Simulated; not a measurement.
# Te7O16, r2SCAN: a self-consistent calculation at fixed positions

Program: an electronic-structure code (development build), plane waves with its own PAW datasets. The cell is a crystal's, with a point defect. It was generated, and needn't be a real material.

## Input

Lengths are in Å, energies in eV and positions fractional. Keys for the starting density, mixing and convergence are left out.

```yaml
crystal:
  lattice:
    - [4.776479, 0.049805, -7.547619]
    - [0.013955, 4.769442, -0.022653]
    - [4.779784, -0.021894, 7.549707]
  atoms:
    - { symbol: Te, position: [0.481491, 0.020134, 0.516529] }
    - { symbol: Te, position: [0.109979, 0.546318, 0.341172] }
    - { symbol: Te, position: [0.621086, 0.544973, 0.876215] }
    - { symbol: Te, position: [0.203057, 0.96258, 0.694424] }
    - { symbol: Te, position: [0.764485, 0.939138, 0.250349] }
    - { symbol: Te, position: [0.389771, 0.441485, 0.135281] }
    - { symbol: Te, position: [0.860848, 0.511269, 0.625979] }
    - { symbol: O, position: [0.456462, 0.286043, 0.639517] }
    - { symbol: O, position: [0.969749, 0.215921, 0.153854] }
    - { symbol: O, position: [0.400816, 0.654411, 0.846118] }
    - { symbol: O, position: [0.900302, 0.688645, 0.334882] }
    - { symbol: O, position: [0.074472, 0.720371, 0.755237] }
    - { symbol: O, position: [0.606304, 0.75108, 0.298737] }
    - { symbol: O, position: [0.417709, 0.316424, 0.363788] }
    - { symbol: O, position: [0.948074, 0.370565, 0.884315] }
    - { symbol: O, position: [0.022171, 0.226993, 0.585697] }
    - { symbol: O, position: [0.538514, 0.271105, 0.09949] }
    - { symbol: O, position: [0.228974, 0.819265, 0.541542] }
    - { symbol: O, position: [0.732794, 0.817832, 0.028014] }
    - { symbol: O, position: [0.180516, 0.808969, 0.249747] }
    - { symbol: O, position: [0.663489, 0.687911, 0.690468] }
    - { symbol: O, position: [0.248717, 0.15223, 0.06269] }
    - { symbol: O, position: [0.709431, 0.147373, 0.512528] }
kpoints:
  mp_grid: { grid: [3, 4, 3], shift: [0.5, 0.5, 0.5] }
magnetization:
  spin_polarized: false
scf:
  occupations: { method: fermi_dirac }
  lower_state_search: "off"
hamiltonian:
  pseudopotentials: { kind: paw }
  xc: r2scan
basis:
  ecutwfc: 500
```

## Result

- Free energy: -58026.8796 eV per cell, -2522.9078 eV per atom (its zero depends on the PAW datasets)
- Energy extrapolated to zero smearing: -58026.6427 eV per cell
- Valence electrons: 208
- k-points at the start of the run: 18
- Spin: not polarised

Electrons near each atom are the smooth valence density's integral over a sphere (radii in Å: Te 1.40, O 0.95). The spheres may overlap, only waves up to 11 Å⁻¹ are summed, and the values aren't ionic charges.

| Atom | Electrons |
|---|---|
| Te 1 | 14.75 |
| Te 2 | 14.59 |
| Te 3 | 14.50 |
| Te 4 | 15.38 |
| Te 5 | 15.25 |
| Te 6 | 15.13 |
| Te 7 | 13.97 |
| O 8 | 5.84 |
| O 9 | 5.34 |
| O 10 | 5.69 |
| O 11 | 6.11 |
| O 12 | 5.78 |
| O 13 | 5.70 |
| O 14 | 5.81 |
| O 15 | 5.33 |
| O 16 | 5.73 |
| O 17 | 5.90 |
| O 18 | 6.09 |
| O 19 | 5.86 |
| O 20 | 5.72 |
| O 21 | 5.71 |
| O 22 | 5.62 |
| O 23 | 5.60 |

Long-wave Fourier components of the smooth valence density, as its integral over the cell times exp(-iG·r), in electrons:

| h k l | d, Å | Re | Im |
|---|---|---|---|
| 0 0 1 | 8.076 | -21.1 | -4.86 |
| 1 0 0 | 8.073 | -10.5 | 1.07 |
| 1 0 -1 | 7.548 | -11.3 | 4.00 |
| 1 0 1 | 4.778 | -10.0 | 4.83 |
| 0 1 0 | 4.769 | -12.7 | 10.2 |
| 1 0 -2 | 4.454 | -11.6 | 0.95 |
| 2 0 -1 | 4.452 | -12.0 | -2.35 |
| 1 1 0 | 4.124 | -10.7 | 2.31 |
| 0 1 -1 | 4.107 | -13.4 | 1.36 |
| 0 1 1 | 4.106 | -20.9 | -9.66 |
| 1 -1 0 | 4.088 | 3.90 | -14.4 |
| 1 1 -1 | 4.049 | -32.5 | -15.4 |
| 0 0 2 | 4.038 | -18.0 | -19.1 |
| 2 0 0 | 4.036 | 0.77 | -6.37 |

This state isn't known to be the ground state.
